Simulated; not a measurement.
# C2S4, r2SCAN: a self-consistent calculation at fixed positions

Program: an electronic-structure code (development build), plane waves with its own PAW datasets. The cell is strained, with displaced atoms. It was generated, and needn't be a real material.

## Input

Lengths are in Å, energies in eV and positions fractional. Keys for the starting density, mixing and convergence are left out.

```yaml
crystal:
  lattice:
    - [3.110106, 2.774605, -0.13276]
    - [2.973156, -2.62007, 0.090014]
    - [0.059176, 0.348004, -8.193943]
  atoms:
    - { symbol: C, position: [0.977322, 0.985171, 0.000718] }
    - { symbol: C, position: [0.477006, 0.531191, 0.524142] }
    - { symbol: S, position: [0.242143, 0.811996, 0.86499] }
    - { symbol: S, position: [0.300183, 0.704396, 0.386458] }
    - { symbol: S, position: [0.783012, 0.239916, 0.106914] }
    - { symbol: S, position: [0.706888, 0.296792, 0.616964] }
kpoints:
  mp_grid: { grid: [4, 5, 3], shift: [0.0, 0.0, 0.5] }
magnetization:
  spin_polarized: false
scf:
  occupations: { method: fermi_dirac }
  lower_state_search: "off"
hamiltonian:
  pseudopotentials: { kind: paw }
  xc: r2scan
basis:
  ecutwfc: 500
```

## Result

- Free energy: -4123.8030 eV per cell, -687.3005 eV per atom (its zero depends on the PAW datasets)
- Energy extrapolated to zero smearing: -4123.8030 eV per cell
- Valence electrons: 32
- k-points at the start of the run: 31
- Spin: not polarised

Electrons near each atom are the smooth valence density's integral over a sphere (radii in Å: C 1.06, S 1.32). The spheres may overlap, only waves up to 11 Å⁻¹ are summed, and the values aren't ionic charges.

| Atom | Electrons |
|---|---|
| C 1 | 4.50 |
| C 2 | 4.43 |
| S 3 | 5.66 |
| S 4 | 5.76 |
| S 5 | 5.97 |
| S 6 | 5.79 |

Long-wave Fourier components of the smooth valence density, as its integral over the cell times exp(-iG·r), in electrons:

| h k l | d, Å | Re | Im |
|---|---|---|---|
| 0 0 1 | 8.172 | -0.25 | 1.34 |
| 1 0 0 | 4.130 | -1.21 | -0.09 |
| 0 0 2 | 4.086 | 7.09 | -0.69 |
| 0 1 0 | 3.930 | -0.42 | 0.49 |
| 1 0 1 | 3.797 | 8.08 | 0.49 |
| 0 1 -1 | 3.618 | 7.97 | -1.22 |
| 1 0 -1 | 3.584 | 6.92 | 1.64 |
| 0 1 1 | 3.470 | 7.21 | -0.57 |
| 1 1 0 | 3.038 | 14.7 | -0.93 |
| 1 0 2 | 3.014 | 9.83 | 0.92 |
| 0 1 -2 | 2.912 | 8.98 | -1.47 |
| 1 1 1 | 2.858 | 0.14 | 0.46 |
| 1 1 -1 | 2.838 | -0.59 | -0.65 |
| 1 0 -2 | 2.806 | -8.66 | 0.54 |

This state isn't known to be the ground state.
